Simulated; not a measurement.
# KRh2P2, PBE: a self-consistent calculation at fixed positions

Program: an electronic-structure code (development build), plane waves with its own PAW datasets. The cell is strained, with displaced atoms. It was generated, and needn't be a real material.

## Input

Lengths are in Å, energies in eV and positions fractional. Keys for the starting density, mixing and convergence are left out.

```yaml
crystal:
  lattice:
    - [0.130976, 3.926345, 0.159137]
    - [4.040321, 0.130976, -0.10346]
    - [2.258606, 1.762627, -6.606428]
  atoms:
    - { symbol: K, position: [0.986415, 0.016746, 0.981145] }
    - { symbol: Rh, position: [0.76654, 0.24067, 0.492625] }
    - { symbol: Rh, position: [0.262754, 0.793764, 0.498525] }
    - { symbol: P, position: [0.343093, 0.347642, 0.2867] }
    - { symbol: P, position: [0.637329, 0.604211, 0.728268] }
kpoints:
  mp_grid: { grid: [5, 5, 3], shift: [0.5, 0.5, 0.0] }
magnetization:
  spin_polarized: false
scf:
  occupations: { method: fermi_dirac }
  lower_state_search: "off"
hamiltonian:
  pseudopotentials: { kind: paw }
  xc: pbe
basis:
  ecutwfc: 420
```

## Result

- Free energy: -15857.4484 eV per cell, -3171.4897 eV per atom (its zero depends on the PAW datasets)
- Energy extrapolated to zero smearing: -15857.4174 eV per cell
- Valence electrons: 53
- k-points at the start of the run: 38
- Spin: not polarised

Electrons near each atom are the smooth valence density's integral over a sphere (radii in Å: K 1.40, Rh 1.40, P 1.39). The spheres may overlap, only waves up to 11 Å⁻¹ are summed, and the values aren't ionic charges.

| Atom | Electrons |
|---|---|
| K 1 | 7.87 |
| Rh 2 | 16.34 |
| Rh 3 | 16.41 |
| P 4 | 4.76 |
| P 5 | 4.51 |

Long-wave Fourier components of the smooth valence density, as its integral over the cell times exp(-iG·r), in electrons:

| h k l | d, Å | Re | Im |
|---|---|---|---|
| 0 0 1 | 6.611 | -24.5 | 0.14 |
| 0 1 1 | 3.915 | -1.75 | 0.13 |
| 1 0 0 | 3.837 | 3.14 | 0.31 |
| 0 1 0 | 3.796 | 6.56 | -1.63 |
| 1 0 1 | 3.667 | 2.57 | 1.15 |
| 0 0 2 | 3.305 | 24.2 | 2.95 |
| 0 1 2 | 3.060 | 12.7 | 0.61 |
| 1 0 -1 | 3.053 | 7.65 | 0.26 |
| 1 1 1 | 2.908 | -12.1 | 4.59 |
| 0 1 -1 | 2.894 | 4.23 | -0.13 |
| 1 0 2 | 2.811 | 6.39 | 1.42 |
| 1 -1 0 | 2.714 | -12.0 | 0.28 |
| 1 1 0 | 2.683 | 22.8 | -4.01 |
| 1 1 2 | 2.641 | 22.3 | -1.83 |

This state isn't known to be the ground state.
